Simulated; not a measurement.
# PrMn2Si2, r2SCAN +U: a self-consistent calculation at fixed positions

Program: an electronic-structure code (development build), plane waves with its own PAW datasets. The cell matches entry 1008545 of the Crystallography Open Database, at 0.973 times its volume per atom.

## Input

Lengths are in Å, energies in eV and positions fractional. Keys for the starting density, mixing and convergence are left out.

```yaml
crystal:
  lattice:
    - [-1.99121241, 1.99121241, 5.22748995]
    - [1.99121241, -1.99121241, 5.22748995]
    - [1.99121241, 1.99121241, -5.22748995]
  atoms:
    - { symbol: Pr, position: [0.0, 0.0, 0.0] }
    - { symbol: Mn, position: [0.75, 0.25, 0.5] }
    - { symbol: Mn, position: [0.25, 0.75, 0.5] }
    - { symbol: Si, position: [0.3807, 0.3807, 0.0] }
    - { symbol: Si, position: [0.6193, 0.6193, 0.0] }
kpoints:
  mp_grid: { grid: [5, 5, 6], shift: [0.0, 0.0, 0.5] }
magnetization:
  spin_polarized: true
scf:
  occupations: { method: fermi_dirac }
hamiltonian:
  pseudopotentials: { kind: paw }
  xc: r2scan
  hubbard:
    projectors: all-electron-ortho-atomic
    sites:
      - { species: Mn, l: d, u_eff: 5.9 }
      - { species: Pr, l: f, u_eff: 4.5 }
basis:
  ecutwfc: 500
```

## Result

- Free energy: -16032.5429 eV per cell, -3206.5086 eV per atom (its zero depends on the PAW datasets)
- Energy extrapolated to zero smearing: -16032.5242 eV per cell
- Valence electrons: 51
- k-points at the start of the run: 75 (the crystal's symmetry wasn't imposed)
- Spin: collinear
- Total spin moment of the cell: about 6.3 μB

Electrons near each atom are the smooth valence density's integral over a sphere (radii in Å: Pr 1.40, Mn 1.40, Si 1.40). The spheres may overlap, only waves up to 11 Å⁻¹ are summed, and the values aren't ionic charges. The spin moments are the program's own, from other spheres that don't overlap.

| Atom | Electrons | Spin moment, μB |
|---|---|---|
| Pr 1 | 10.51 | -2.06 |
| Mn 2 | 14.54 | 4.12 |
| Mn 3 | 14.54 | 4.12 |
| Si 4 | 3.84 | -0.14 |
| Si 5 | 3.84 | -0.14 |

Long-wave Fourier components of the smooth valence density, as its integral over the cell times exp(-iG·r), in electrons:

| h k l | d, Å | Re | Im |
|---|---|---|---|
| 1 1 -1 | 5.228 | -16.1 | 0.00 |
| 1 0 -1 | 3.722 | 4.63 | 0.00 |
| 0 1 0 | 3.722 | 4.63 | 0.00 |
| 0 1 -1 | 3.722 | 4.62 | 0.00 |
| 1 0 0 | 3.722 | 4.62 | 0.00 |
| 1 -1 0 | 2.816 | -13.0 | 0.00 |
| 0 0 1 | 2.816 | -13.0 | 0.00 |
| 1 2 -2 | 2.623 | 5.41 | 0.00 |
| 1 2 -1 | 2.623 | 5.41 | 0.00 |
| 2 1 -2 | 2.623 | 5.41 | 0.00 |
| 2 1 -1 | 2.623 | 5.42 | 0.00 |
| 2 2 -2 | 2.614 | 21.7 | 0.00 |
| 1 1 -2 | 2.479 | 22.2 | 0.00 |
| 2 0 -1 | 2.479 | 22.2 | 0.00 |

A later search on this cell and these settings reached a lower state, so the state above isn't the ground state. An open f shell has many self-consistent states, and a run often ends in a higher one.
